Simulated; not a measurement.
# Pu2Sb2, PBE: a self-consistent calculation at fixed positions

Program: an electronic-structure code (development build), plane waves with its own PAW datasets. The cell matches entry 1537951 of the Crystallography Open Database, at 1.035 times its volume per atom.

## Input

Lengths are in Å, energies in eV and positions fractional. Keys for the starting density, mixing and convergence are left out.

```yaml
crystal:
  lattice:
    - [3.14821392, 3.14821392, 6.29642785]
    - [6.29642785, 3.14821392, 3.14821392]
    - [3.14821392, 6.29642785, 3.14821392]
  atoms:
    - { symbol: Pu, position: [0.0, 0.0, 0.0] }
    - { symbol: Pu, position: [0.5, 0.5, 0.5] }
    - { symbol: Sb, position: [0.25, 0.25, 0.25] }
    - { symbol: Sb, position: [0.75, 0.75, 0.75] }
kpoints:
  mp_grid: { grid: [5, 5, 5], shift: [0.5, 0.5, 0.5] }
magnetization:
  spin_polarized: true
scf:
  occupations: { method: fermi_dirac }
hamiltonian:
  pseudopotentials: { kind: paw }
  xc: pbe
basis:
  ecutwfc: 420
```

## Result

- Free energy: -43115.3926 eV per cell, -10778.8482 eV per atom (its zero depends on the PAW datasets)
- Energy extrapolated to zero smearing: -43115.1353 eV per cell
- Valence electrons: 62
- k-points at the start of the run: 63 (the crystal's symmetry wasn't imposed)
- Spin: collinear
- Total spin moment of the cell: about 0.0 μB

Electrons near each atom are the smooth valence density's integral over a sphere (radii in Å: Pu 1.40, Sb 1.40). The spheres may overlap, only waves up to 11 Å⁻¹ are summed, and the values aren't ionic charges. The spin moments are the program's own, from other spheres that don't overlap.

| Atom | Electrons | Spin moment, μB |
|---|---|---|
| Pu 1 | 13.24 | -5.07 |
| Pu 2 | 13.24 | 5.07 |
| Sb 3 | 13.29 | 0.00 |
| Sb 4 | 13.29 | 0.00 |

Long-wave Fourier components of the smooth valence density, as the integral over the cell of the density times exp(-iG·r), in electrons:

| h k l | d, Å | Re | Im |
|---|---|---|---|
| 0 1 1 | 3.635 | -2.16 | 0.00 |
| 1 0 1 | 3.635 | -2.16 | 0.00 |
| 1 1 0 | 3.635 | -2.16 | 0.00 |
| 2 2 2 | 3.635 | -2.16 | 0.00 |
| 1 1 2 | 3.148 | 34.3 | 0.00 |
| 1 2 1 | 3.148 | 34.3 | 0.00 |
| 2 1 1 | 3.148 | 34.3 | 0.00 |
| 0 1 -1 | 2.226 | 22.4 | 0.00 |
| 1 0 -1 | 2.226 | 22.4 | 0.00 |
| 1 -1 0 | 2.226 | 22.4 | 0.00 |
| 2 3 3 | 2.226 | 22.4 | 0.00 |
| 3 2 3 | 2.226 | 22.4 | 0.00 |
| 3 3 2 | 2.226 | 22.4 | 0.00 |
| 0 0 2 | 1.898 | -4.60 | 0.00 |

This state isn't known to be the ground state. An open f shell has many self-consistent states, and a run often ends in a higher one.
